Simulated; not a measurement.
# I4Te6, r2SCAN: a self-consistent calculation at fixed positions

Program: an electronic-structure code (development build), plane waves with its own PAW datasets. The cell is a known structure type with other elements put in, then strained and with its atoms displaced. It was generated, and needn't be a real material.

## Input

Lengths are in Å, energies in eV and positions fractional. Keys for the starting density, mixing and convergence are left out.

```yaml
crystal:
  lattice:
    - [0.128993, 6.737398, -0.026411]
    - [3.483943, -3.327072, 6.288011]
    - [5.696736, 0.129782, -6.201216]
  atoms:
    - { symbol: I, position: [0.450982, 0.166235, 0.137306] }
    - { symbol: I, position: [0.707535, 0.162308, 0.639] }
    - { symbol: I, position: [0.831524, 0.976521, 0.975251] }
    - { symbol: I, position: [0.183091, 0.017491, 0.525303] }
    - { symbol: Te, position: [0.055561, 0.42878, 0.474455] }
    - { symbol: Te, position: [0.363662, 0.440509, 0.952061] }
    - { symbol: Te, position: [0.526007, 0.805863, 0.332388] }
    - { symbol: Te, position: [0.260268, 0.784843, 0.821103] }
    - { symbol: Te, position: [0.931979, 0.539525, 0.058588] }
    - { symbol: Te, position: [0.609984, 0.556006, 0.58659] }
kpoints:
  mp_grid: { grid: [3, 3, 3], shift: [0.0, 0.0, 0.0] }
magnetization:
  spin_polarized: false
scf:
  occupations: { method: fermi_dirac }
  lower_state_search: "off"
hamiltonian:
  pseudopotentials: { kind: paw }
  xc: r2scan
basis:
  ecutwfc: 500
```

## Result

- Free energy: -72076.0440 eV per cell, -7207.6044 eV per atom (its zero depends on the PAW datasets)
- Energy extrapolated to zero smearing: -72075.8740 eV per cell
- Valence electrons: 164
- k-points at the start of the run: 14
- Spin: not polarised

Electrons near each atom are the smooth valence density's integral over a sphere (radii in Å: I 1.40, Te 1.40). The spheres may overlap, only waves up to 11 Å⁻¹ are summed, and the values aren't ionic charges.

| Atom | Electrons |
|---|---|
| I 1 | 14.96 |
| I 2 | 14.96 |
| I 3 | 14.99 |
| I 4 | 14.99 |
| Te 5 | 13.79 |
| Te 6 | 13.77 |
| Te 7 | 13.78 |
| Te 8 | 13.76 |
| Te 9 | 13.80 |
| Te 10 | 13.79 |

Long-wave Fourier components of the smooth valence density, as its integral over the cell times exp(-iG·r), in electrons:

| h k l | d, Å | Re | Im |
|---|---|---|---|
| 0 0 1 | 8.007 | -0.08 | 9.72 |
| 0 1 0 | 6.857 | 0.75 | -1.23 |
| 0 1 -1 | 6.246 | -0.89 | 3.35 |
| 1 0 0 | 6.099 | -13.1 | -2.92 |
| 1 -1 0 | 5.991 | -11.8 | 3.01 |
| 1 -1 1 | 5.236 | 2.40 | -2.88 |
| 1 0 -1 | 5.115 | 0.39 | -5.92 |
| 1 0 1 | 4.625 | 0.20 | 5.27 |
| 0 1 1 | 4.560 | -3.81 | 2.51 |
| 1 -1 -1 | 4.453 | 4.74 | -2.54 |
| 0 1 -2 | 4.043 | 16.5 | -13.2 |
| 0 0 2 | 4.004 | 40.6 | -13.4 |
| 1 1 0 | 3.822 | -0.18 | 1.69 |
| 1 1 -1 | 3.819 | 1.39 | 4.59 |

This state isn't known to be the ground state.
